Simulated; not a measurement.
# KBaF3, PBE: a self-consistent calculation at fixed positions

Program: an electronic-structure code (development build), plane waves with its own PAW datasets. The cell is a known structure type with other elements put in, then strained and with its atoms displaced. It was generated, and needn't be a real material.

## Input

Lengths are in Å, energies in eV and positions fractional. Keys for the starting density, mixing and convergence are left out.

```yaml
crystal:
  lattice:
    - [4.26286, 0.10498, 0.015447]
    - [0.10498, 4.390211, 0.019415]
    - [0.015447, 0.019415, 4.540604]
  atoms:
    - { symbol: K, position: [0.528272, 0.455828, 0.462647] }
    - { symbol: Ba, position: [0.01264, 0.022072, 0.993015] }
    - { symbol: F, position: [0.493305, 0.998809, 0.994896] }
    - { symbol: F, position: [0.019516, 0.503044, 0.97122] }
    - { symbol: F, position: [0.006894, 0.01729, 0.489663] }
kpoints:
  mp_grid: { grid: [4, 4, 4], shift: [0.0, 0.0, 0.0] }
magnetization:
  spin_polarized: false
scf:
  occupations: { method: tetrahedron }
  lower_state_search: "off"
hamiltonian:
  pseudopotentials: { kind: paw }
  xc: pbe
basis:
  ecutwfc: 420
```

## Result

- Free energy: -9916.3759 eV per cell, -1983.2752 eV per atom (its zero depends on the PAW datasets)
- Valence electrons: 40
- k-points at the start of the run: 36
- Spin: not polarised

Electrons near each atom are the smooth valence density's integral over a sphere (radii in Å: K 1.40, Ba 1.40, F 0.96). The spheres may overlap, only waves up to 11 Å⁻¹ are summed, and the values aren't ionic charges.

| Atom | Electrons |
|---|---|
| K 1 | 7.80 |
| Ba 2 | 8.08 |
| F 3 | 6.85 |
| F 4 | 6.81 |
| F 5 | 6.78 |

Long-wave Fourier components of the smooth valence density, as its integral over the cell times exp(-iG·r), in electrons:

| h k l | d, Å | Re | Im |
|---|---|---|---|
| 0 0 1 | 4.540 | 6.05 | -0.33 |
| 0 1 0 | 4.386 | 6.03 | -3.14 |
| 1 0 0 | 4.259 | 5.83 | -0.62 |
| 0 1 1 | 3.168 | 2.89 | 1.78 |
| 0 1 -1 | 3.141 | 3.59 | 1.51 |
| 1 1 0 | 3.132 | 3.35 | -0.63 |
| 1 0 1 | 3.117 | 3.40 | -0.03 |
| 1 0 -1 | 3.096 | 2.66 | -3.66 |
| 1 -1 0 | 2.984 | 2.56 | -1.23 |
| 1 1 1 | 2.592 | -16.7 | -2.03 |
| 1 1 -1 | 2.565 | -16.6 | 2.55 |
| 1 -1 -1 | 2.495 | -15.5 | 4.06 |
| 1 -1 1 | 2.493 | -16.5 | -0.20 |
| 0 0 2 | 2.270 | 18.4 | 4.29 |

This state isn't known to be the ground state.
